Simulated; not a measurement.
# RbErS2, a composed functional: a self-consistent calculation at fixed positions

Program: an electronic-structure code (development build), plane waves with its own PAW datasets. The cell is a crystal's, with a point defect. It was generated, and needn't be a real material.

## Input

Lengths are in Å, energies in eV and positions fractional. Keys for the starting density, mixing and convergence are left out.

```yaml
crystal:
  lattice:
    - [2.058367, 3.548732, -0.018428]
    - [-2.070739, 3.555875, 0.011985]
    - [-2.122122, 1.18088, 7.478302]
  atoms:
    - { symbol: Rb, position: [0.981815, 0.974556, 0.005385] }
    - { symbol: Er, position: [0.45115, 0.079763, 0.492353] }
    - { symbol: S, position: [0.295314, 0.536876, 0.741176] }
    - { symbol: S, position: [0.805752, 0.522163, 0.285604] }
kpoints:
  mp_grid: { grid: [5, 5, 3], shift: [0.5, 0.5, 0.5] }
magnetization:
  spin_polarized: false
scf:
  occupations: { method: gaussian, width: 0.0192 }
  lower_state_search: "off"
hamiltonian:
  pseudopotentials: { kind: paw }
  xc:
    exchange: { pbe: { weight: 1.0, kappa: 0.643, mu: 0.2092 } }
    correlation: { pbe: { weight: 1.0, beta: 0.0386 } }
basis:
  ecutwfc: 420
```

## Result

- Free energy: -17165.9310 eV per cell, -4291.4827 eV per atom (its zero depends on the PAW datasets)
- Energy extrapolated to zero smearing: -17165.9260 eV per cell
- Valence electrons: 43
- k-points at the start of the run: 38
- Spin: not polarised

Electrons near each atom are the smooth valence density's integral over a sphere (radii in Å: Rb 1.40, Er 1.40, S 1.32). The spheres may overlap, only waves up to 11 Å⁻¹ are summed, and the values aren't ionic charges.

| Atom | Electrons |
|---|---|
| Rb 1 | 7.55 |
| Er 2 | 19.87 |
| S 3 | 5.25 |
| S 4 | 5.36 |

Long-wave Fourier components of the smooth valence density, as the integral over the cell of the density times exp(-iG·r), in electrons:

| h k l | d, Å | Re | Im |
|---|---|---|---|
| 0 0 1 | 7.463 | -13.9 | -1.08 |
| 0 0 2 | 3.732 | 14.6 | 2.40 |
| 0 1 1 | 3.537 | -8.67 | 7.46 |
| 1 0 0 | 3.513 | -9.88 | -4.30 |
| 1 1 0 | 3.509 | -10.7 | 4.33 |
| 1 0 -1 | 3.410 | 13.6 | 6.25 |
| 0 1 0 | 3.394 | 12.1 | -5.55 |
| 1 1 1 | 3.384 | 14.8 | 2.45 |
| 0 1 2 | 3.029 | 22.6 | -7.22 |
| 1 1 -1 | 3.002 | 23.0 | -4.39 |
| 1 0 1 | 2.988 | 22.5 | 3.25 |
| 1 0 -2 | 2.808 | -8.69 | -2.45 |
| 1 1 2 | 2.780 | -9.07 | 1.32 |
| 0 1 -1 | 2.778 | -7.18 | 7.84 |

This state isn't known to be the ground state. Spin polarisation was switched off, and a magnetic state may lie much lower.
